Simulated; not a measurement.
# Pb, PBE: a self-consistent calculation at fixed positions

Program: an electronic-structure code (development build), plane waves with its own PAW datasets. The cell is a known structure type with other elements put in, at an estimated volume. It was generated, and needn't be a real material.

## Input

Lengths are in Å, energies in eV and positions fractional. Keys for the starting density, mixing and convergence are left out.

```yaml
crystal:
  lattice:
    - [0.0, 2.537882, 2.537882]
    - [2.537882, 0.0, 2.537882]
    - [2.537882, 2.537882, 0.0]
  atoms:
    - { symbol: Pb, position: [0.0, 0.0, 0.0] }
kpoints:
  mp_grid: { grid: [6, 6, 6], shift: [0.0, 0.0, 0.0] }
magnetization:
  spin_polarized: false
scf:
  occupations: { method: fermi_dirac }
  lower_state_search: "off"
hamiltonian:
  pseudopotentials: { kind: paw }
  xc: pbe
basis:
  ecutwfc: 420
```

## Result

- Free energy: -11906.3453 eV per cell, -11906.3453 eV per atom (its zero depends on the PAW datasets)
- Energy extrapolated to zero smearing: -11906.3259 eV per cell
- Valence electrons: 14
- k-points at the start of the run: 16
- Spin: not polarised

Electrons near each atom are the smooth valence density's integral over a sphere (radii in Å: Pb 1.40). The spheres may overlap, only waves up to 11 Å⁻¹ are summed, and the values aren't ionic charges.

| Atom | Electrons |
|---|---|
| Pb 1 | 11.93 |

Long-wave Fourier components of the smooth valence density, as its integral over the cell times exp(-iG·r), in electrons:

| h k l | d, Å | Re | Im |
|---|---|---|---|
| 0 0 1 | 2.930 | 7.26 | 0.00 |
| 0 1 0 | 2.930 | 7.26 | 0.00 |
| 1 0 0 | 2.930 | 7.26 | 0.00 |
| 1 1 1 | 2.930 | 7.26 | 0.00 |
| 0 1 1 | 2.538 | 6.11 | 0.00 |
| 1 0 1 | 2.538 | 6.11 | 0.00 |
| 1 1 0 | 2.538 | 6.11 | 0.00 |
| 1 2 1 | 1.795 | 3.48 | 0.00 |
| 2 1 1 | 1.795 | 3.48 | 0.00 |
| 0 1 -1 | 1.795 | 3.48 | 0.00 |
| 1 0 -1 | 1.795 | 3.48 | 0.00 |
| 1 1 2 | 1.795 | 3.48 | 0.00 |
| 1 -1 0 | 1.795 | 3.48 | 0.00 |
| 0 1 2 | 1.530 | 2.38 | 0.00 |

This state isn't known to be the ground state.
